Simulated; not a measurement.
# Li2O8P2Be2, a composed functional: a self-consistent calculation at fixed positions

Program: an electronic-structure code (development build), plane waves with its own PAW datasets. The cell is a known structure type with other elements put in, at an estimated volume. It was generated, and needn't be a real material.

## Input

Lengths are in Å, energies in eV and positions fractional. Keys for the starting density, mixing and convergence are left out.

```yaml
crystal:
  lattice:
    - [2.663665, 4.040339, 0.0]
    - [2.663665, -4.040339, 0.0]
    - [0.0, 0.0, -6.089045]
  atoms:
    - { symbol: Li, position: [0.675, 0.325, 0.75] }
    - { symbol: Li, position: [0.325, 0.675, 0.25] }
    - { symbol: O, position: [0.246, 0.754, 0.956] }
    - { symbol: O, position: [0.754, 0.246, 0.456] }
    - { symbol: O, position: [0.754, 0.246, 0.044] }
    - { symbol: O, position: [0.246, 0.754, 0.544] }
    - { symbol: P, position: [0.3504, 0.6496, 0.75] }
    - { symbol: P, position: [0.6496, 0.3504, 0.25] }
    - { symbol: O, position: [0.693, 0.761, 0.75] }
    - { symbol: O, position: [0.307, 0.239, 0.25] }
    - { symbol: O, position: [0.761, 0.693, 0.25] }
    - { symbol: O, position: [0.239, 0.307, 0.75] }
    - { symbol: Be, position: [0.0, 0.0, 0.0] }
    - { symbol: Be, position: [0.0, 0.0, 0.5] }
kpoints:
  mp_grid: { grid: [4, 4, 3], shift: [0.5, 0.5, 0.5] }
magnetization:
  spin_polarized: false
scf:
  occupations: { method: fermi_dirac }
  lower_state_search: "off"
hamiltonian:
  pseudopotentials: { kind: paw }
  xc: { exchange: r2scan, correlation: pbe }
basis:
  ecutwfc: 500
```

## Result

- Free energy: -6676.2842 eV per cell, -476.8774 eV per atom (its zero depends on the PAW datasets)
- Energy extrapolated to zero smearing: -6676.2842 eV per cell
- Valence electrons: 68
- k-points at the start of the run: 12
- Spin: not polarised

Electrons near each atom are the smooth valence density's integral over a sphere (radii in Å: Li 1.40, O 0.95, P 1.39, Be 1.31). The spheres may overlap, only waves up to 11 Å⁻¹ are summed, and the values aren't ionic charges.

| Atom | Electrons |
|---|---|
| Li 1 | 3.57 |
| Li 2 | 3.57 |
| O 3 | 5.99 |
| O 4 | 5.99 |
| O 5 | 5.99 |
| O 6 | 5.99 |
| P 7 | 10.21 |
| P 8 | 10.21 |
| O 9 | 5.97 |
| O 10 | 5.97 |
| O 11 | 5.97 |
| O 12 | 5.97 |
| Be 13 | 1.44 |
| Be 14 | 1.44 |

Long-wave Fourier components of the smooth valence density, as its integral over the cell times exp(-iG·r), in electrons:

| h k l | d, Å | Re | Im |
|---|---|---|---|
| 0 1 0 | 4.448 | -6.11 | 0.00 |
| 1 0 0 | 4.448 | -6.11 | 0.00 |
| 1 -1 0 | 4.040 | -4.64 | 0.00 |
| 0 1 1 | 3.592 | -5.83 | 0.00 |
| 0 1 -1 | 3.592 | 5.83 | 0.00 |
| 1 0 1 | 3.592 | 5.83 | 0.00 |
| 1 0 -1 | 3.592 | -5.83 | 0.00 |
| 1 -1 1 | 3.367 | -8.07 | 0.00 |
| 1 -1 -1 | 3.367 | 8.07 | 0.00 |
| 0 0 2 | 3.045 | -8.67 | 0.00 |
| 1 1 0 | 2.664 | 6.69 | 0.00 |
| 0 1 2 | 2.512 | 5.57 | 0.00 |
| 0 1 -2 | 2.512 | 5.57 | 0.00 |
| 1 0 2 | 2.512 | 5.57 | 0.00 |

This state isn't known to be the ground state.
